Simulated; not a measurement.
# Ba2As2F2Zn2, PBE with spin-orbit coupling: a self-consistent calculation at fixed positions

Program: an electronic-structure code (development build), plane waves with its own PAW datasets. The cell is a crystal's, with a point defect. It was generated, and needn't be a real material.

## Input

Lengths are in Å, energies in eV and positions fractional. Keys for the starting density, mixing and convergence are left out.

```yaml
crystal:
  lattice:
    - [4.344367, 0.017213, 0.017771]
    - [0.017213, 4.321684, -0.013895]
    - [0.039155, -0.030615, 9.532823]
  atoms:
    - { symbol: Ba, position: [0.765342, 0.790364, 0.358372] }
    - { symbol: Ba, position: [0.265463, 0.241644, 0.657259] }
    - { symbol: As, position: [0.24916, 0.745364, 0.503478] }
    - { symbol: F, position: [0.778913, 0.277234, 0.486666] }
    - { symbol: Zn, position: [0.261093, 0.751681, 0.992465] }
    - { symbol: Zn, position: [0.7784, 0.225538, 0.993111] }
    - { symbol: As, position: [0.257101, 0.248446, 0.183701] }
    - { symbol: F, position: [0.792775, 0.741329, 0.833147] }
kpoints:
  mp_grid: { grid: [4, 4, 2], shift: [0.0, 0.0, 0.5] }
magnetization:
  noncollinear: true
  spin_orbit: true
scf:
  occupations: { method: fermi_dirac, width: 0.0492 }
hamiltonian:
  pseudopotentials: { kind: paw_fr }
  xc: pbe
basis:
  ecutwfc: 420
```

## Result

- Free energy: -29876.3326 eV per cell, -3734.5416 eV per atom (its zero depends on the PAW datasets)
- Energy extrapolated to zero smearing: -29876.3182 eV per cell
- Valence electrons: 88
- k-points at the start of the run: 16
- Spin: spinor wavefunctions, with every site's spin moment under 0.01 μB

Electrons near each atom are the smooth valence density's integral over a sphere (radii in Å: Ba 1.40, As 1.40, F 0.96, Zn 1.40). The spheres may overlap, only waves up to 11 Å⁻¹ are summed, and the values aren't ionic charges.

| Atom | Electrons |
|---|---|
| Ba 1 | 7.66 |
| Ba 2 | 7.56 |
| As 3 | 14.58 |
| F 4 | 6.71 |
| Zn 5 | 10.87 |
| Zn 6 | 10.89 |
| As 7 | 13.79 |
| F 8 | 6.59 |

Long-wave Fourier components of the smooth valence density, as the integral over the cell of the density times exp(-iG·r), in electrons:

| h k l | d, Å | Re | Im |
|---|---|---|---|
| 0 0 1 | 9.532 | 0.43 | -5.91 |
| 0 0 2 | 4.766 | 23.9 | -1.07 |
| 1 0 0 | 4.344 | 3.38 | -12.4 |
| 0 1 0 | 4.322 | 1.72 | 0.31 |
| 1 0 1 | 3.965 | -6.26 | 4.57 |
| 0 1 -1 | 3.946 | 10.5 | -6.75 |
| 1 0 -1 | 3.941 | 7.14 | 2.46 |
| 0 1 1 | 3.926 | -6.85 | -8.84 |
| 1 0 2 | 3.224 | -19.6 | 2.37 |
| 0 1 -2 | 3.212 | 18.5 | 9.52 |
| 1 0 -2 | 3.198 | 22.7 | -2.83 |
| 0 1 2 | 3.191 | -18.5 | 10.3 |
| 0 0 3 | 3.178 | -7.19 | 3.75 |
| 1 1 0 | 3.076 | 9.84 | 0.45 |

This state isn't known to be the ground state.
